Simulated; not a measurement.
# Ce2Rb2Se8, PBE: a self-consistent calculation at fixed positions

Program: an electronic-structure code (development build), plane waves with its own PAW datasets. The cell is a slab in vacuum. It was generated, and needn't be a real material.

## Input

Lengths are in Å, energies in eV and positions fractional. Keys for the starting density, mixing and convergence are left out.

```yaml
crystal:
  lattice:
    - [6.803888, 0.0, 0.0]
    - [-0.029009, -8.708885, 0.0]
    - [0.0, 0.0, 15.098401]
  atoms:
    - { symbol: Ce, position: [0.759807, 0.495259, 0.332811] }
    - { symbol: Ce, position: [0.252752, 0.498998, 0.114031] }
    - { symbol: Rb, position: [0.762932, 0.996418, 0.336406] }
    - { symbol: Rb, position: [0.25686, 0.994445, 0.107204] }
    - { symbol: Se, position: [0.901926, 0.28922, 0.048645] }
    - { symbol: Se, position: [0.393132, 0.295696, 0.396935] }
    - { symbol: Se, position: [0.622172, 0.290668, 0.173615] }
    - { symbol: Se, position: [0.122777, 0.295128, 0.272178] }
    - { symbol: Se, position: [0.608028, 0.699361, 0.04487] }
    - { symbol: Se, position: [0.115894, 0.703614, 0.405827] }
    - { symbol: Se, position: [0.909496, 0.700716, 0.174388] }
    - { symbol: Se, position: [0.392257, 0.698401, 0.271104] }
kpoints:
  mp_grid: { grid: [3, 2, 1], shift: [0.0, 0.0, 0.0] }
magnetization:
  spin_polarized: false
scf:
  occupations: { method: fermi_dirac }
  lower_state_search: "off"
hamiltonian:
  pseudopotentials: { kind: paw }
  xc: pbe
basis:
  ecutwfc: 420
```

## Result

- Free energy: -63447.1752 eV per cell, -5287.2646 eV per atom (its zero depends on the PAW datasets)
- Energy extrapolated to zero smearing: -63446.8536 eV per cell
- Valence electrons: 170
- k-points at the start of the run: 4
- Spin: not polarised

Electrons near each atom are the smooth valence density's integral over a sphere (radii in Å: Ce 1.40, Rb 1.40, Se 1.40). The spheres may overlap, only waves up to 11 Å⁻¹ are summed, and the values aren't ionic charges.

| Atom | Electrons |
|---|---|
| Ce 1 | 9.20 |
| Ce 2 | 9.22 |
| Rb 3 | 7.45 |
| Rb 4 | 7.45 |
| Se 5 | 14.78 |
| Se 6 | 14.79 |
| Se 7 | 14.82 |
| Se 8 | 14.85 |
| Se 9 | 14.74 |
| Se 10 | 14.75 |
| Se 11 | 14.81 |
| Se 12 | 14.80 |

Long-wave Fourier components of the smooth valence density, as its integral over the cell times exp(-iG·r), in electrons:

| h k l | d, Å | Re | Im |
|---|---|---|---|
| 0 0 1 | 15.098 | 19.9 | -117 |
| 0 1 0 | 8.709 | -39.6 | -0.58 |
| 0 0 2 | 7.549 | -17.2 | -6.77 |
| 0 1 1 | 7.544 | -5.56 | 27.0 |
| 0 1 -1 | 7.544 | -2.82 | -27.9 |
| 1 0 0 | 6.804 | 1.60 | -2.60 |
| 1 0 1 | 6.203 | -5.08 | 21.8 |
| 1 0 -1 | 6.203 | 5.87 | 23.8 |
| 0 1 2 | 5.704 | 5.24 | 3.27 |
| 0 1 -2 | 5.704 | 5.13 | 0.38 |
| 1 -1 0 | 5.370 | -1.31 | 1.12 |
| 1 1 0 | 5.353 | 1.75 | 1.28 |
| 1 -1 1 | 5.060 | -1.99 | 15.9 |
| 1 -1 -1 | 5.060 | 1.76 | 13.7 |

This state isn't known to be the ground state.
